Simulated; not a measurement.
# Hg2Ce2Cs2Se6, a composed functional: a self-consistent calculation at fixed positions

Program: an electronic-structure code (development build), plane waves with its own PAW datasets. The cell is strained, with displaced atoms. It was generated, and needn't be a real material.

## Input

Lengths are in Å, energies in eV and positions fractional. Keys for the starting density, mixing and convergence are left out.

```yaml
crystal:
  lattice:
    - [4.491845, -0.032661, 0.005274]
    - [2.304814, -8.012618, 0.117791]
    - [-0.013653, 0.165314, -11.628817]
  atoms:
    - { symbol: Hg, position: [0.456936, 0.103532, 0.745086] }
    - { symbol: Hg, position: [0.544591, 0.913023, 0.245446] }
    - { symbol: Ce, position: [0.963492, 0.014406, 0.01017] }
    - { symbol: Ce, position: [0.029288, 0.001363, 0.508986] }
    - { symbol: Cs, position: [0.75726, 0.501528, 0.742354] }
    - { symbol: Cs, position: [0.252162, 0.477496, 0.250884] }
    - { symbol: Se, position: [0.36923, 0.259737, 0.945914] }
    - { symbol: Se, position: [0.616338, 0.724513, 0.44693] }
    - { symbol: Se, position: [0.655284, 0.746307, 0.054118] }
    - { symbol: Se, position: [0.375085, 0.274281, 0.547277] }
    - { symbol: Se, position: [0.058751, 0.883414, 0.738026] }
    - { symbol: Se, position: [0.944099, 0.136454, 0.244862] }
kpoints:
  mp_grid: { grid: [4, 3, 2], shift: [0.5, 0.0, 0.5] }
magnetization:
  spin_polarized: false
scf:
  occupations: { method: fermi_dirac }
  lower_state_search: "off"
hamiltonian:
  pseudopotentials: { kind: paw }
  xc: { exchange: b88, correlation: pbe }
basis:
  ecutwfc: 420
```

## Result

- Free energy: -85195.7750 eV per cell, -7099.6479 eV per atom (its zero depends on the PAW datasets)
- Energy extrapolated to zero smearing: -85195.4329 eV per cell
- Valence electrons: 178
- k-points at the start of the run: 12
- Spin: not polarised

Electrons near each atom are the smooth valence density's integral over a sphere (radii in Å: Hg 1.40, Ce 1.40, Cs 1.40, Se 1.40). The spheres may overlap, only waves up to 11 Å⁻¹ are summed, and the values aren't ionic charges.

| Atom | Electrons |
|---|---|
| Hg 1 | 18.56 |
| Hg 2 | 18.54 |
| Ce 3 | 9.23 |
| Ce 4 | 9.22 |
| Cs 5 | 6.70 |
| Cs 6 | 6.70 |
| Se 7 | 15.01 |
| Se 8 | 14.91 |
| Se 9 | 15.00 |
| Se 10 | 14.96 |
| Se 11 | 15.00 |
| Se 12 | 15.01 |

Long-wave Fourier components of the smooth valence density, as its integral over the cell times exp(-iG·r), in electrons:

| h k l | d, Å | Re | Im |
|---|---|---|---|
| 0 0 1 | 11.625 | -1.42 | -0.69 |
| 0 1 0 | 7.993 | 51.1 | -4.86 |
| 0 1 -1 | 6.676 | -14.0 | -1.14 |
| 0 1 1 | 6.500 | 19.9 | -1.03 |
| 0 0 2 | 5.813 | -12.8 | -7.02 |
| 0 1 -2 | 4.766 | -25.3 | 7.73 |
| 0 1 2 | 4.638 | -21.9 | -3.52 |
| 1 1 0 | 4.341 | -27.4 | 1.03 |
| 1 0 0 | 4.308 | -26.8 | 0.98 |
| 1 1 -1 | 4.079 | 18.1 | 1.53 |
| 1 1 1 | 4.053 | -27.8 | 5.86 |
| 1 0 1 | 4.047 | 22.2 | 5.11 |
| 1 0 -1 | 4.032 | -18.0 | 5.02 |
| 0 2 0 | 3.997 | -16.9 | -0.41 |

This state isn't known to be the ground state.
